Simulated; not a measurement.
# Ni2BaP2N, r2SCAN: a self-consistent calculation at fixed positions

Program: an electronic-structure code (development build), plane waves with its own PAW datasets. The cell is a crystal's, with a point defect. It was generated, and needn't be a real material.

## Input

Lengths are in Å, energies in eV and positions fractional. Keys for the starting density, mixing and convergence are left out.

```yaml
crystal:
  lattice:
    - [-0.059549, 3.850038, -0.085634]
    - [3.918012, -0.059549, -0.018145]
    - [1.958627, 2.033975, -6.262713]
  atoms:
    - { symbol: Ni, position: [0.749563, 0.241505, 0.499416] }
    - { symbol: Ni, position: [0.245956, 0.74805, 0.503092] }
    - { symbol: Ba, position: [0.999661, 0.001673, 0.000237] }
    - { symbol: P, position: [0.350971, 0.342524, 0.304672] }
    - { symbol: P, position: [0.662673, 0.65317, 0.687073] }
    - { symbol: "N", position: [0.790274, 0.764245, 0.424261] }
kpoints:
  mp_grid: { grid: [5, 5, 3], shift: [0.5, 0.0, 0.5] }
magnetization:
  spin_polarized: false
scf:
  occupations: { method: fermi_dirac }
  lower_state_search: "off"
hamiltonian:
  pseudopotentials: { kind: paw }
  xc: r2scan
basis:
  ecutwfc: 500
```

## Result

- Free energy: -19559.6309 eV per cell, -3259.9385 eV per atom (its zero depends on the PAW datasets)
- Energy extrapolated to zero smearing: -19559.5803 eV per cell
- Valence electrons: 61
- k-points at the start of the run: 38
- Spin: not polarised

Electrons near each atom are the smooth valence density's integral over a sphere (radii in Å: Ni 1.38, Ba 1.40, P 1.39, N 1.02). The spheres may overlap, only waves up to 11 Å⁻¹ are summed, and the values aren't ionic charges.

| Atom | Electrons |
|---|---|
| Ni 1 | 18.39 |
| Ni 2 | 18.45 |
| Ba 3 | 7.45 |
| P 4 | 4.79 |
| P 5 | 5.79 |
| N 6 | 5.17 |

Long-wave Fourier components of the smooth valence density, as its integral over the cell times exp(-iG·r), in electrons:

| h k l | d, Å | Re | Im |
|---|---|---|---|
| 0 0 1 | 6.206 | -32.9 | -1.98 |
| 0 1 1 | 3.746 | 2.32 | -3.71 |
| 0 1 0 | 3.724 | 2.83 | 3.69 |
| 1 0 1 | 3.721 | 2.65 | -3.62 |
| 1 0 0 | 3.628 | 3.10 | 3.74 |
| 0 0 2 | 3.103 | 30.0 | 2.21 |
| 1 0 2 | 2.882 | 3.83 | 2.44 |
| 0 1 2 | 2.859 | 4.85 | 2.21 |
| 0 1 -1 | 2.830 | 3.99 | -2.72 |
| 1 -1 0 | 2.788 | -17.2 | -0.17 |
| 1 0 -1 | 2.756 | 2.86 | -2.46 |
| 1 1 1 | 2.703 | -17.3 | -0.64 |
| 1 -1 1 | 2.567 | 24.0 | -1.57 |
| 1 -1 -1 | 2.519 | 24.1 | 1.60 |

This state isn't known to be the ground state.
